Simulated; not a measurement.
# Mo2Se4, r2SCAN +U with spin-orbit coupling: a self-consistent calculation at fixed positions

Program: an electronic-structure code (development build), plane waves with its own PAW datasets. The cell is a known structure type with other elements put in, at an estimated volume. It was generated, and needn't be a real material.

## Input

Lengths are in Å, energies in eV and positions fractional. Keys for the starting density, mixing and convergence are left out.

```yaml
crystal:
  lattice:
    - [3.358791, 0.0, 0.0]
    - [-1.679395, 2.908802, 0.0]
    - [0.0, 0.0, 13.066806]
  atoms:
    - { symbol: Mo, position: [0.33333, 0.66667, 0.25], spin: 2, spin_axis: [0.0, 0.0, 1.0] }
    - { symbol: Mo, position: [0.66666, 0.33333, 0.75], spin: 2, spin_axis: [0.0, 0.0, 1.0] }
    - { symbol: Se, position: [0.33333, 0.66667, 0.629] }
    - { symbol: Se, position: [0.66666, 0.33333, 0.129] }
    - { symbol: Se, position: [0.33333, 0.66667, 0.871] }
    - { symbol: Se, position: [0.66667, 0.33334, 0.371] }
kpoints:
  mp_grid: { grid: [6, 6, 2], shift: [0.0, 0.0, 0.0] }
magnetization:
  noncollinear: true
  spin_orbit: true
scf:
  occupations: { method: fermi_dirac }
hamiltonian:
  pseudopotentials: { kind: paw_fr }
  xc: r2scan
  hubbard:
    projectors: all-electron-ortho-atomic
    sites: [{ species: Mo, l: d, u: 2.81, j: 0.77 }]
basis:
  ecutwfc: 500
```

## Result

- Free energy: -31822.3878 eV per cell, -5303.7313 eV per atom (its zero depends on the PAW datasets)
- Energy extrapolated to zero smearing: -31822.3853 eV per cell
- Valence electrons: 92
- k-points at the start of the run: 14
- Spin: spinor wavefunctions, with every site's spin moment under 0.01 μB

Electrons near each atom are the smooth valence density's integral over a sphere (radii in Å: Mo 1.40, Se 1.40). The spheres may overlap, only waves up to 11 Å⁻¹ are summed, and the values aren't ionic charges.

| Atom | Electrons |
|---|---|
| Mo 1 | 12.89 |
| Mo 2 | 12.89 |
| Se 3 | 15.23 |
| Se 4 | 15.23 |
| Se 5 | 15.23 |
| Se 6 | 15.23 |

Eigenvalues of the Hubbard occupation matrices (spin and orbital together):

- Mo 1 4d: 0.48 0.48 0.49 0.49 0.52 0.52 0.55 0.55 0.60 0.60
- Mo 2 4d: 0.48 0.48 0.49 0.49 0.52 0.52 0.55 0.55 0.60 0.60

Long-wave Fourier components of the smooth valence density, as its integral over the cell times exp(-iG·r), in electrons:

| h k l | d, Å | Re | Im |
|---|---|---|---|
| 0 0 2 | 6.533 | -27.1 | 0.00 |
| 0 0 4 | 3.267 | -28.8 | 0.00 |
| 1 -1 0 | 2.909 | -28.9 | 0.00 |
| 0 1 0 | 2.909 | -28.9 | 0.00 |
| 1 0 0 | 2.909 | -28.9 | 0.00 |
| 1 -1 1 | 2.839 | -13.8 | 0.00 |
| 1 -1 -1 | 2.839 | 13.8 | 0.00 |
| 0 1 1 | 2.839 | -13.8 | 0.00 |
| 0 1 -1 | 2.839 | 13.8 | 0.00 |
| 1 0 1 | 2.839 | 13.8 | 0.00 |
| 1 0 -1 | 2.839 | -13.8 | 0.00 |
| 1 -1 2 | 2.657 | 7.67 | 0.00 |
| 1 -1 -2 | 2.657 | 7.67 | 0.00 |
| 0 1 2 | 2.657 | 7.67 | 0.00 |

This state isn't known to be the ground state.
